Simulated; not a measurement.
# Y2Mn2O6, a composed functional: a self-consistent calculation at fixed positions

Program: an electronic-structure code (development build), plane waves with its own PAW datasets. The cell is strained, with displaced atoms. It was generated, and needn't be a real material.

## Input

Lengths are in Å, energies in eV and positions fractional. Keys for the starting density, mixing and convergence are left out.

```yaml
crystal:
  lattice:
    - [1.823449, 3.073657, -0.068422]
    - [-3.801483, 0.089244, 0.021631]
    - [-0.067654, -0.208042, 11.263595]
  atoms:
    - { symbol: "Y", position: [0.964189, 0.946734, 0.987644] }
    - { symbol: "Y", position: [0.01898, 0.000593, 0.498548] }
    - { symbol: Mn, position: [0.681197, 0.327828, 0.252348] }
    - { symbol: Mn, position: [0.341896, 0.687935, 0.74366] }
    - { symbol: O, position: [0.029605, 0.033427, 0.255141] }
    - { symbol: O, position: [0.987981, 0.031642, 0.75502] }
    - { symbol: O, position: [0.637657, 0.313286, 0.083628] }
    - { symbol: O, position: [0.312887, 0.655643, 0.587682] }
    - { symbol: O, position: [0.653847, 0.318106, 0.415439] }
    - { symbol: O, position: [0.312595, 0.685488, 0.904117] }
kpoints:
  mp_grid: { grid: [6, 5, 2], shift: [0.5, 0.0, 0.0] }
magnetization:
  spin_polarized: false
scf:
  occupations: { method: fermi_dirac, width: 0.0279 }
  lower_state_search: "off"
hamiltonian:
  pseudopotentials: { kind: paw }
  xc:
    exchange: { pbe: { weight: 1.0, kappa: 1.207, mu: 0.2386 } }
    correlation: pbe
basis:
  ecutwfc: 420
```

## Result

- Free energy: -18976.7061 eV per cell, -1897.6706 eV per atom (its zero depends on the PAW datasets)
- Energy extrapolated to zero smearing: -18976.6766 eV per cell
- Valence electrons: 88
- k-points at the start of the run: 30
- Spin: not polarised

Electrons near each atom are the smooth valence density's integral over a sphere (radii in Å: Y 1.40, Mn 1.40, O 0.95). The spheres may overlap, only waves up to 11 Å⁻¹ are summed, and the values aren't ionic charges.

| Atom | Electrons |
|---|---|
| Y 1 | 8.93 |
| Y 2 | 8.91 |
| Mn 3 | 14.95 |
| Mn 4 | 15.34 |
| O 5 | 5.56 |
| O 6 | 5.57 |
| O 7 | 5.71 |
| O 8 | 5.79 |
| O 9 | 5.77 |
| O 10 | 5.80 |

Long-wave Fourier components of the smooth valence density, as its integral over the cell times exp(-iG·r), in electrons:

| h k l | d, Å | Re | Im |
|---|---|---|---|
| 0 0 1 | 11.257 | -0.95 | 1.16 |
| 0 0 2 | 5.629 | -10.6 | 1.79 |
| 0 0 3 | 3.752 | 1.03 | 1.19 |
| 0 1 0 | 3.315 | 3.02 | 0.01 |
| 0 1 -1 | 3.187 | 29.1 | 1.00 |
| 1 -1 0 | 3.175 | -2.66 | -0.55 |
| 0 1 1 | 3.173 | -27.6 | 2.60 |
| 1 0 0 | 3.114 | 0.47 | -0.41 |
| 1 -1 -1 | 3.080 | 26.1 | -0.54 |
| 1 -1 1 | 3.032 | -25.7 | -1.15 |
| 1 0 -1 | 3.030 | -25.2 | 1.93 |
| 1 0 1 | 2.973 | 24.7 | 1.88 |
| 0 1 -2 | 2.867 | 5.82 | 0.08 |
| 0 1 2 | 2.846 | 6.39 | 4.07 |

This state isn't known to be the ground state.
